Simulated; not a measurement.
# Au2Sb2, PBE: a self-consistent calculation at fixed positions

Program: an electronic-structure code (development build), plane waves with its own PAW datasets. The cell is a known structure type with other elements put in, then strained and with its atoms displaced. It was generated, and needn't be a real material.

## Input

Lengths are in Å, energies in eV and positions fractional. Keys for the starting density, mixing and convergence are left out.

```yaml
crystal:
  lattice:
    - [2.03304, 3.527934, -0.001602]
    - [-2.001345, 3.509635, -0.025072]
    - [0.031097, -0.020405, 5.411629]
  atoms:
    - { symbol: Au, position: [0.002462, 0.052713, 0.044281] }
    - { symbol: Au, position: [0.05197, 0.962652, 0.550988] }
    - { symbol: Sb, position: [0.334576, 0.313814, 0.203039] }
    - { symbol: Sb, position: [0.727391, 0.690113, 0.713816] }
kpoints:
  mp_grid: { grid: [5, 5, 4], shift: [0.5, 0.5, 0.5] }
magnetization:
  spin_polarized: false
scf:
  occupations: { method: fermi_dirac }
  lower_state_search: "off"
hamiltonian:
  pseudopotentials: { kind: paw }
  xc: pbe
basis:
  ecutwfc: 420
```

## Result

- Free energy: -39263.6426 eV per cell, -9815.9107 eV per atom (its zero depends on the PAW datasets)
- Energy extrapolated to zero smearing: -39263.6072 eV per cell
- Valence electrons: 68
- k-points at the start of the run: 50
- Spin: not polarised

Electrons near each atom are the smooth valence density's integral over a sphere (radii in Å: Au 1.40, Sb 1.40). The spheres may overlap, only waves up to 11 Å⁻¹ are summed, and the values aren't ionic charges.

| Atom | Electrons |
|---|---|
| Au 1 | 18.44 |
| Au 2 | 18.39 |
| Sb 3 | 13.56 |
| Sb 4 | 13.54 |

Long-wave Fourier components of the smooth valence density, as its integral over the cell times exp(-iG·r), in electrons:

| h k l | d, Å | Re | Im |
|---|---|---|---|
| 0 0 1 | 5.411 | 1.00 | 0.86 |
| 1 1 0 | 3.519 | 11.0 | -2.64 |
| 1 0 0 | 3.514 | 19.2 | -3.17 |
| 0 1 0 | 3.486 | 17.7 | -1.13 |
| 1 1 -1 | 2.960 | -10.5 | 1.95 |
| 1 0 1 | 2.955 | -14.8 | 2.51 |
| 0 1 -1 | 2.949 | 17.1 | -11.0 |
| 1 1 1 | 2.940 | 9.88 | -1.61 |
| 1 0 -1 | 2.938 | 14.2 | -4.09 |
| 0 1 1 | 2.912 | -17.8 | -9.54 |
| 0 0 2 | 2.706 | 3.49 | -20.1 |
| 1 1 -2 | 2.153 | 21.1 | -0.13 |
| 0 1 -2 | 2.152 | 17.6 | 5.02 |
| 1 0 2 | 2.150 | 14.3 | -9.73 |

This state isn't known to be the ground state.
